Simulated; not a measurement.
# YbMgC2O6, a composed functional: a self-consistent calculation at fixed positions

Program: an electronic-structure code (development build), plane waves with its own PAW datasets. The cell is a known structure type with other elements put in, then strained and with its atoms displaced. It was generated, and needn't be a real material.

## Input

Lengths are in Å, energies in eV and positions fractional. Keys for the starting density, mixing and convergence are left out.

```yaml
crystal:
  lattice:
    - [2.142857, 4.146846, 0.07391]
    - [-2.428844, 4.311961, -0.047111]
    - [0.230374, -2.802337, 5.356406]
  atoms:
    - { symbol: Yb, position: [0.030344, 0.977299, 0.994663] }
    - { symbol: Mg, position: [0.485992, 0.534856, 0.507563] }
    - { symbol: C, position: [0.236259, 0.243577, 0.741449] }
    - { symbol: C, position: [0.75412, 0.740534, 0.257623] }
    - { symbol: O, position: [0.478209, 0.979085, 0.71776] }
    - { symbol: O, position: [0.27495, 0.4818, 0.729106] }
    - { symbol: O, position: [0.971323, 0.303692, 0.737973] }
    - { symbol: O, position: [0.523161, 0.052531, 0.284217] }
    - { symbol: O, position: [0.738022, 0.516416, 0.2668] }
    - { symbol: O, position: [0.025671, 0.704969, 0.240337] }
kpoints:
  mp_grid: { grid: [5, 5, 4], shift: [0.5, 0.5, 0.0] }
magnetization:
  spin_polarized: false
scf:
  occupations: { method: fermi_dirac }
  lower_state_search: standard
hamiltonian:
  pseudopotentials: { kind: paw }
  xc: { exchange: r2scan, correlation: pbesol }
basis:
  ecutwfc: 500
```

## Result

- Free energy: -19674.0990 eV per cell, -1967.4099 eV per atom (its zero depends on the PAW datasets)
- Energy extrapolated to zero smearing: -19674.0960 eV per cell
- Valence electrons: 78
- k-points at the start of the run: 51
- Spin: not polarised

Electrons near each atom are the smooth valence density's integral over a sphere (radii in Å: Yb 1.40, Mg 1.40, C 1.06, O 0.95). The spheres may overlap, only waves up to 11 Å⁻¹ are summed, and the values aren't ionic charges.

| Atom | Electrons |
|---|---|
| Yb 1 | 22.19 |
| Mg 2 | 9.44 |
| C 3 | 7.38 |
| C 4 | 6.75 |
| O 5 | 6.28 |
| O 6 | 6.07 |
| O 7 | 6.39 |
| O 8 | 6.05 |
| O 9 | 6.22 |
| O 10 | 6.18 |

Long-wave Fourier components of the smooth valence density, as its integral over the cell times exp(-iG·r), in electrons:

| h k l | d, Å | Re | Im |
|---|---|---|---|
| 0 0 1 | 5.360 | 8.17 | 1.08 |
| 1 1 -1 | 4.074 | 9.60 | -0.40 |
| 0 1 0 | 3.964 | 7.59 | 3.41 |
| 1 0 0 | 3.832 | 9.64 | -4.10 |
| 1 1 0 | 3.752 | 10.5 | -1.19 |
| 0 1 -1 | 3.742 | 11.9 | 1.45 |
| 1 0 -1 | 3.443 | 13.1 | -2.64 |
| 1 1 -2 | 2.898 | 34.9 | -2.76 |
| 1 0 1 | 2.869 | 36.9 | -2.53 |
| 0 1 1 | 2.823 | 32.6 | 1.94 |
| 0 0 2 | 2.680 | -5.69 | -0.91 |
| 0 1 -2 | 2.592 | 11.6 | 2.12 |
| 1 1 1 | 2.570 | 13.3 | 1.07 |
| 1 2 -1 | 2.474 | 16.3 | -0.07 |

This state isn't known to be the ground state.
